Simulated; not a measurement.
# PdSbMn, PBE: a self-consistent calculation at fixed positions

Program: an electronic-structure code (development build), plane waves with its own PAW datasets. The cell is a known structure type with other elements put in, at an estimated volume. It was generated, and needn't be a real material.

## Input

Lengths are in Å, energies in eV and positions fractional. Keys for the starting density, mixing and convergence are left out.

```yaml
crystal:
  lattice:
    - [0.0, 3.051923, 3.051923]
    - [3.051923, 0.0, 3.051923]
    - [3.051923, 3.051923, 0.0]
  atoms:
    - { symbol: Pd, position: [0.5, 0.5, 0.5] }
    - { symbol: Sb, position: [0.0, 0.0, 0.0] }
    - { symbol: Mn, position: [0.25, 0.25, 0.25] }
kpoints:
  mp_grid: { grid: [5, 5, 5], shift: [0.0, 0.0, 0.0] }
magnetization:
  spin_polarized: false
scf:
  occupations: { method: cold, width: 0.0506 }
  lower_state_search: "off"
hamiltonian:
  pseudopotentials: { kind: paw }
  xc: pbe
basis:
  ecutwfc: 420
```

## Result

- Free energy: -17355.6077 eV per cell, -5785.2026 eV per atom (its zero depends on the PAW datasets)
- Energy extrapolated to zero smearing: -17355.6063 eV per cell
- Valence electrons: 48
- k-points at the start of the run: 10
- Spin: not polarised

Electrons near each atom are the smooth valence density's integral over a sphere (radii in Å: Pd 1.40, Sb 1.40, Mn 1.40). The spheres may overlap, only waves up to 11 Å⁻¹ are summed, and the values aren't ionic charges.

| Atom | Electrons |
|---|---|
| Pd 1 | 17.26 |
| Sb 2 | 13.20 |
| Mn 3 | 14.64 |

Long-wave Fourier components of the smooth valence density, as its integral over the cell times exp(-iG·r), in electrons:

| h k l | d, Å | Re | Im |
|---|---|---|---|
| 0 1 0 | 3.524 | -3.01 | -11.4 |
| 1 0 0 | 3.524 | -3.01 | -11.4 |
| 0 0 1 | 3.524 | -3.01 | -11.4 |
| 1 1 1 | 3.524 | -3.01 | 11.4 |
| 0 1 1 | 3.052 | 10.2 | 0.00 |
| 1 0 1 | 3.052 | 10.2 | 0.00 |
| 1 1 0 | 3.052 | 10.2 | 0.00 |
| 0 1 -1 | 2.158 | 22.7 | 0.00 |
| 1 0 -1 | 2.158 | 22.7 | 0.00 |
| 1 1 2 | 2.158 | 22.7 | 0.00 |
| 1 2 1 | 2.158 | 22.7 | 0.00 |
| 1 -1 0 | 2.158 | 22.7 | 0.00 |
| 2 1 1 | 2.158 | 22.7 | 0.00 |
| 0 2 1 | 1.840 | -1.22 | 6.77 |

This state isn't known to be the ground state.
